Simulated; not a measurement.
# Ni4Zr2, PBE: a self-consistent calculation at fixed positions

Program: an electronic-structure code (development build), plane waves with its own PAW datasets. The cell is strained, with displaced atoms. It was generated, and needn't be a real material.

## Input

Lengths are in Å, energies in eV and positions fractional. Keys for the starting density, mixing and convergence are left out.

```yaml
crystal:
  lattice:
    - [0.054019, 3.600489, 3.490474]
    - [3.366338, 0.040486, 3.504007]
    - [3.355395, 3.603079, 0.051429]
  atoms:
    - { symbol: Ni, position: [0.549896, 0.675195, 0.666612] }
    - { symbol: Ni, position: [0.154084, 0.599063, 0.691003] }
    - { symbol: Ni, position: [0.669314, 0.587865, 0.118334] }
    - { symbol: Ni, position: [0.633018, 0.064491, 0.678477] }
    - { symbol: Zr, position: [0.997749, 0.976758, 0.995555] }
    - { symbol: Zr, position: [0.270325, 0.252469, 0.234391] }
kpoints:
  mp_grid: { grid: [5, 5, 5], shift: [0.5, 0.0, 0.0] }
magnetization:
  spin_polarized: false
scf:
  occupations: { method: fermi_dirac }
  lower_state_search: "off"
hamiltonian:
  pseudopotentials: { kind: paw }
  xc: pbe
basis:
  ecutwfc: 420
```

## Result

- Free energy: -31727.2632 eV per cell, -5287.8772 eV per atom (its zero depends on the PAW datasets)
- Energy extrapolated to zero smearing: -31727.1652 eV per cell
- Valence electrons: 96
- k-points at the start of the run: 63
- Spin: not polarised

Electrons near each atom are the smooth valence density's integral over a sphere (radii in Å: Ni 1.38, Zr 1.40). The spheres may overlap, only waves up to 11 Å⁻¹ are summed, and the values aren't ionic charges.

| Atom | Electrons |
|---|---|
| Ni 1 | 18.29 |
| Ni 2 | 18.25 |
| Ni 3 | 18.06 |
| Ni 4 | 18.08 |
| Zr 5 | 10.33 |
| Zr 6 | 10.25 |

Long-wave Fourier components of the smooth valence density, as its integral over the cell times exp(-iG·r), in electrons:

| h k l | d, Å | Re | Im |
|---|---|---|---|
| 1 1 1 | 4.049 | -16.1 | -7.78 |
| 0 1 0 | 3.988 | -10.6 | 17.8 |
| 0 0 1 | 3.969 | 0.07 | 23.3 |
| 1 0 0 | 3.963 | -16.7 | 9.14 |
| 1 0 1 | 3.581 | 9.31 | -1.04 |
| 1 1 0 | 3.471 | -2.81 | 1.52 |
| 0 1 1 | 3.333 | -16.0 | 2.84 |
| 2 1 1 | 2.506 | 11.7 | -1.29 |
| 0 1 -1 | 2.479 | 10.3 | -4.35 |
| 1 1 2 | 2.455 | 4.84 | -8.09 |
| 1 2 1 | 2.427 | 9.71 | 1.25 |
| 1 -1 0 | 2.425 | 5.39 | 10.7 |
| 1 0 -1 | 2.382 | 5.81 | 11.3 |
| 2 1 2 | 2.156 | 10.7 | -19.7 |

This state isn't known to be the ground state.
